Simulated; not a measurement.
# P2Ba3La8, PBEsol: a self-consistent calculation at fixed positions

Program: an electronic-structure code (development build), plane waves with its own PAW datasets. The cell is disordered. It was generated, and needn't be a real material.

## Input

Lengths are in Å, energies in eV and positions fractional. Keys for the starting density, mixing and convergence are left out.

```yaml
crystal:
  lattice:
    - [6.326668, -0.677418, -0.130052]
    - [0.484266, 7.370601, 1.485328]
    - [-1.048491, -0.65604, 8.328075]
  atoms:
    - { symbol: P, position: [0.291458, 0.351487, 0.54387] }
    - { symbol: P, position: [0.894655, 0.953662, 0.925724] }
    - { symbol: Ba, position: [0.484522, 0.855154, 0.976349] }
    - { symbol: Ba, position: [0.039672, 0.613205, 0.028656] }
    - { symbol: Ba, position: [0.433149, 0.677143, 0.35347] }
    - { symbol: La, position: [0.551521, 0.259606, 0.318567] }
    - { symbol: La, position: [0.765994, 0.753771, 0.678431] }
    - { symbol: La, position: [0.340054, 0.99053, 0.589916] }
    - { symbol: La, position: [0.691558, 0.281933, 0.956027] }
    - { symbol: La, position: [0.197351, 0.204029, 0.007054] }
    - { symbol: La, position: [0.941582, 0.544622, 0.406327] }
    - { symbol: La, position: [0.907575, 0.177837, 0.649149] }
    - { symbol: La, position: [0.930797, 0.982344, 0.309129] }
kpoints:
  mp_grid: { grid: [3, 3, 2], shift: [0.5, 0.0, 0.0] }
magnetization:
  spin_polarized: false
scf:
  occupations: { method: fermi_dirac }
  lower_state_search: "off"
hamiltonian:
  pseudopotentials: { kind: paw }
  xc: pbesol
basis:
  ecutwfc: 420
```

## Result

- Free energy: -68356.8449 eV per cell, -5258.2188 eV per atom (its zero depends on the PAW datasets)
- Energy extrapolated to zero smearing: -68356.5749 eV per cell
- Valence electrons: 128
- k-points at the start of the run: 10
- Spin: not polarised

Electrons near each atom are the smooth valence density's integral over a sphere (radii in Å: P 1.39, Ba 1.40, La 1.40). The spheres may overlap, only waves up to 11 Å⁻¹ are summed, and the values aren't ionic charges.

| Atom | Electrons |
|---|---|
| P 1 | 4.56 |
| P 2 | 4.88 |
| Ba 3 | 7.59 |
| Ba 4 | 7.59 |
| Ba 5 | 7.59 |
| La 6 | 8.48 |
| La 7 | 8.46 |
| La 8 | 8.46 |
| La 9 | 8.43 |
| La 10 | 8.48 |
| La 11 | 8.49 |
| La 12 | 8.51 |
| La 13 | 8.38 |

Long-wave Fourier components of the smooth valence density, as its integral over the cell times exp(-iG·r), in electrons:

| h k l | d, Å | Re | Im |
|---|---|---|---|
| 0 0 1 | 8.295 | -3.16 | -3.16 |
| 0 1 0 | 7.485 | 10.7 | -4.97 |
| 1 0 0 | 6.303 | 5.82 | 8.13 |
| 0 1 1 | 5.875 | 2.39 | 5.93 |
| 1 0 -1 | 5.371 | 5.65 | -3.11 |
| 0 1 -1 | 5.285 | 1.59 | -12.1 |
| 1 -1 0 | 4.893 | -0.92 | -1.10 |
| 1 1 0 | 4.752 | -3.81 | -0.83 |
| 1 0 1 | 4.727 | -3.72 | 2.47 |
| 1 -1 -1 | 4.571 | 0.05 | -1.49 |
| 1 1 -1 | 4.182 | -9.17 | 9.82 |
| 0 0 2 | 4.147 | 15.5 | 6.71 |
| 1 1 1 | 4.067 | 9.14 | -5.28 |
| 1 -1 1 | 3.930 | -7.90 | 2.98 |

This state isn't known to be the ground state.
